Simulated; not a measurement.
# Br2Yb2O2, r2SCAN +U with spin-orbit coupling: a self-consistent calculation at fixed positions

Program: an electronic-structure code (development build), plane waves with its own PAW datasets. The cell is strained, with displaced atoms. It was generated, and needn't be a real material.

## Input

Lengths are in Å, energies in eV and positions fractional. Keys for the starting density, mixing and convergence are left out.

```yaml
crystal:
  lattice:
    - [3.746521, -0.122959, -0.065797]
    - [-0.122959, 3.635392, 0.006171]
    - [-0.144451, 0.013548, 8.237557]
  atoms:
    - { symbol: Br, position: [0.986188, 0.507029, 0.681528] }
    - { symbol: Br, position: [0.464354, 0.986057, 0.308009] }
    - { symbol: Yb, position: [0.01628, 0.497206, 0.14112], spin: 1, spin_axis: [-0.01753, 0.00164, 0.99984] }
    - { symbol: Yb, position: [0.482638, 0.012507, 0.876066], spin: 1, spin_axis: [-0.01753, 0.00164, 0.99984] }
    - { symbol: O, position: [0.023559, 0.947204, 0.996232] }
    - { symbol: O, position: [0.526849, 0.493711, 0.005735] }
kpoints:
  mp_grid: { grid: [5, 5, 3], shift: [0.0, 0.0, 0.5] }
magnetization:
  noncollinear: true
  spin_orbit: true
scf:
  occupations: { method: gaussian, width: 0.012 }
hamiltonian:
  pseudopotentials: { kind: paw_fr }
  xc: r2scan
  hubbard:
    projectors: all-electron-ortho-atomic
    sites: [{ species: Yb, l: f, u_eff: 4.37 }]
basis:
  ecutwfc: 500
```

## Result

- Free energy: -34290.4556 eV per cell, -5715.0759 eV per atom (its zero depends on the PAW datasets)
- Energy extrapolated to zero smearing: -34290.4556 eV per cell
- Valence electrons: 74
- k-points at the start of the run: 75
- Spin: spinor wavefunctions
- Total spin moment of the cell: about (0.0, 0.0, 1.8) μB

Electrons near each atom are the smooth valence density's integral over a sphere (radii in Å: Br 1.40, Yb 1.40, O 0.95). The spheres may overlap, only waves up to 11 Å⁻¹ are summed, and the values aren't ionic charges. The spin moments are the program's own, under a smooth weight round each atom that overlaps its neighbours', so an atom can show some of a neighbour's spin and they needn't add up to the total.

| Atom | Electrons | Spin moment (x, y, z), μB |
|---|---|---|
| Br 1 | 6.18 | 0.00, 0.00, 0.00 |
| Br 2 | 6.24 | 0.00, 0.00, 0.00 |
| Yb 3 | 22.26 | -0.02, 0.00, 0.88 |
| Yb 4 | 22.33 | -0.01, 0.00, 0.88 |
| O 5 | 5.91 | 0.00, 0.00, 0.07 |
| O 6 | 5.90 | 0.00, 0.00, 0.06 |

Eigenvalues of the Hubbard occupation matrices (spin and orbital together):

- Yb 3 4f: 0.03 1.00 1.00 1.00 1.00 1.00 1.00 1.00 1.00 1.00 1.00 1.00 1.00 1.00
- Yb 4 4f: 0.03 1.00 1.00 1.00 1.00 1.00 1.00 1.00 1.00 1.00 1.00 1.00 1.00 1.00

Long-wave Fourier components of the smooth valence density, as the integral over the cell of the density times exp(-iG·r), in electrons:

| h k l | d, Å | Re | Im |
|---|---|---|---|
| 0 0 1 | 8.234 | 36.9 | -1.81 |
| 0 0 2 | 4.117 | 0.96 | -0.20 |
| 1 0 0 | 3.739 | 0.11 | -4.32 |
| 0 1 0 | 3.629 | -0.34 | 0.23 |
| 1 0 -1 | 3.450 | -0.54 | 16.6 |
| 1 0 1 | 3.360 | -2.65 | -20.9 |
| 0 1 1 | 3.323 | 2.10 | 19.3 |
| 0 1 -1 | 3.319 | 0.48 | -19.2 |
| 1 0 -2 | 2.817 | -3.89 | 34.6 |
| 0 0 3 | 2.745 | -11.5 | 4.29 |
| 0 1 2 | 2.725 | 3.63 | 35.2 |
| 1 0 2 | 2.721 | -2.37 | -32.3 |
| 0 1 -2 | 2.720 | 2.06 | -33.1 |
| 1 -1 0 | 2.695 | -26.6 | -4.48 |

This state isn't known to be the ground state.
